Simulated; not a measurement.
# HoNiSb, PBE: a self-consistent calculation at fixed positions

Program: an electronic-structure code (development build), plane waves with its own PAW datasets. The cell matches entry 1537832 of the Crystallography Open Database, at 0.983 times its volume per atom.

## Input

Lengths are in Å, energies in eV and positions fractional. Keys for the starting density, mixing and convergence are left out.

```yaml
crystal:
  lattice:
    - [0.0, 3.126781, 3.126781]
    - [3.126781, 0.0, 3.126781]
    - [3.126781, 3.126781, 0.0]
  atoms:
    - { symbol: Ho, position: [0.5, 0.5, 0.5] }
    - { symbol: Ni, position: [0.25, 0.25, 0.25] }
    - { symbol: Sb, position: [0.0, 0.0, 0.0] }
kpoints:
  mp_grid: { grid: [5, 5, 5], shift: [0.0, 0.0, 0.0] }
magnetization:
  spin_polarized: false
scf:
  occupations: { method: fermi_dirac }
  lower_state_search: "off"
hamiltonian:
  pseudopotentials: { kind: paw }
  xc: pbe
basis:
  ecutwfc: 420
```

## Result

- Free energy: -23643.3320 eV per cell, -7881.1107 eV per atom (its zero depends on the PAW datasets)
- Energy extrapolated to zero smearing: -23642.9729 eV per cell
- Valence electrons: 54
- k-points at the start of the run: 10
- Spin: not polarised

Electrons near each atom are the smooth valence density's integral over a sphere (radii in Å: Ho 1.40, Ni 1.38, Sb 1.40). The spheres may overlap, only waves up to 11 Å⁻¹ are summed, and the values aren't ionic charges.

| Atom | Electrons |
|---|---|
| Ho 1 | 19.08 |
| Ni 2 | 17.79 |
| Sb 3 | 13.25 |

Long-wave Fourier components of the smooth valence density, as its integral over the cell times exp(-iG·r), in electrons:

| h k l | d, Å | Re | Im |
|---|---|---|---|
| 0 0 1 | 3.611 | -4.98 | -14.8 |
| 0 1 0 | 3.611 | -4.98 | -14.8 |
| 1 0 0 | 3.611 | -4.98 | -14.8 |
| 1 1 1 | 3.611 | -4.98 | 14.8 |
| 0 1 1 | 3.127 | 9.23 | 0.00 |
| 1 0 1 | 3.127 | 9.23 | 0.00 |
| 1 1 0 | 3.127 | 9.23 | 0.00 |
| 1 2 1 | 2.211 | 28.4 | 0.00 |
| 2 1 1 | 2.211 | 28.4 | 0.00 |
| 0 1 -1 | 2.211 | 28.4 | 0.00 |
| 1 0 -1 | 2.211 | 28.4 | 0.00 |
| 1 1 2 | 2.211 | 28.4 | 0.00 |
| 1 -1 0 | 2.211 | 28.4 | 0.00 |
| 1 1 -1 | 1.885 | -3.31 | -9.88 |

This state isn't known to be the ground state.
